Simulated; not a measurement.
# Li2O7P2Ni2, PBE +U: a self-consistent calculation at fixed positions

Program: an electronic-structure code (development build), plane waves with its own PAW datasets. The cell is a crystal's, with a point defect. It was generated, and needn't be a real material.

## Input

Lengths are in Å, energies in eV and positions fractional. Keys for the starting density, mixing and convergence are left out.

```yaml
crystal:
  lattice:
    - [2.623818, 4.111872, 0.07574]
    - [2.635189, -4.119368, -0.016496]
    - [-0.067715, -0.069502, -6.094071]
  symmetry: { detect: false, time_reversal: true }
  atoms:
    - { symbol: Li, position: [0.645631, 0.331503, 0.729689] }
    - { symbol: Li, position: [0.354005, 0.656345, 0.239243] }
    - { symbol: O, position: [0.235417, 0.726113, 0.951285] }
    - { symbol: O, position: [0.792564, 0.282309, 0.456707] }
    - { symbol: O, position: [0.766876, 0.23723, 0.063105] }
    - { symbol: O, position: [0.222647, 0.716605, 0.486661] }
    - { symbol: P, position: [0.361392, 0.635409, 0.767029] }
    - { symbol: P, position: [0.632783, 0.347659, 0.234] }
    - { symbol: O, position: [0.305141, 0.202475, 0.254221] }
    - { symbol: O, position: [0.72379, 0.691057, 0.237045] }
    - { symbol: O, position: [0.217524, 0.300514, 0.748756] }
    - { symbol: Ni, position: [0.029716, 0.999225, 0.010952], spin: 2.0 }
    - { symbol: Ni, position: [0.01624, 0.036039, 0.51311], spin: 2.0 }
kpoints:
  mp_grid: { grid: [4, 4, 3], shift: [0.0, 0.5, 0.0] }
magnetization:
  spin_polarized: true
scf:
  occupations: { method: methfessel_paxton, width: 0.0339 }
  lower_state_search: standard
hamiltonian:
  pseudopotentials: { kind: paw }
  xc: pbe
  hubbard:
    projectors: all-electron-ortho-atomic
    sites: [{ species: Ni, l: d, u_eff: 1.68 }]
total_charge: -1
basis:
  ecutwfc: 420
```

## Result

- Free energy: -17562.5604 eV per cell, -1350.9662 eV per atom (its zero depends on the PAW datasets)
- Energy extrapolated to zero smearing: -17562.5605 eV per cell
- Valence electrons: 95
- k-points at the start of the run: 24
- Spin: collinear
- Total spin moment of the cell: about 3.0 μB

Electrons near each atom are the smooth valence density's integral over a sphere (radii in Å: Li 1.40, O 0.95, P 1.39, Ni 1.38). The spheres may overlap, only waves up to 11 Å⁻¹ are summed, and the values aren't ionic charges. The spin moments are the program's own, from other spheres that don't overlap.

| Atom | Electrons | Spin moment, μB |
|---|---|---|
| Li 1 | 3.28 | 0.00 |
| Li 2 | 4.73 | 0.00 |
| O 3 | 6.03 | 0.02 |
| O 4 | 5.88 | 0.03 |
| O 5 | 6.01 | 0.02 |
| O 6 | 5.66 | 0.06 |
| P 7 | 8.09 | 0.00 |
| P 8 | 10.27 | 0.00 |
| O 9 | 6.07 | 0.04 |
| O 10 | 5.95 | 0.04 |
| O 11 | 6.04 | 0.06 |
| Ni 12 | 17.69 | 1.25 |
| Ni 13 | 17.72 | 1.26 |

Long-wave Fourier components of the smooth valence density, as its integral over the cell times exp(-iG·r), in electrons:

| h k l | d, Å | Re | Im |
|---|---|---|---|
| 0 0 1 | 6.092 | 0.28 | -7.82 |
| 0 1 0 | 4.437 | 20.2 | -8.60 |
| 1 0 0 | 4.425 | 25.8 | -9.49 |
| 1 -1 0 | 4.115 | 20.5 | -0.51 |
| 1 0 -1 | 3.634 | -10.9 | -4.04 |
| 0 1 -1 | 3.598 | 1.21 | 5.24 |
| 0 1 1 | 3.575 | 2.06 | 3.08 |
| 1 0 1 | 3.528 | 7.45 | 2.30 |
| 1 -1 -1 | 3.446 | 7.36 | -1.61 |
| 1 -1 1 | 3.374 | -5.76 | -5.38 |
| 0 0 2 | 3.046 | 21.9 | -2.84 |
| 1 1 0 | 2.629 | 33.9 | -7.16 |
| 1 0 -2 | 2.546 | 26.7 | 1.95 |
| 0 1 -2 | 2.519 | 30.9 | 6.27 |

This state isn't known to be the ground state.
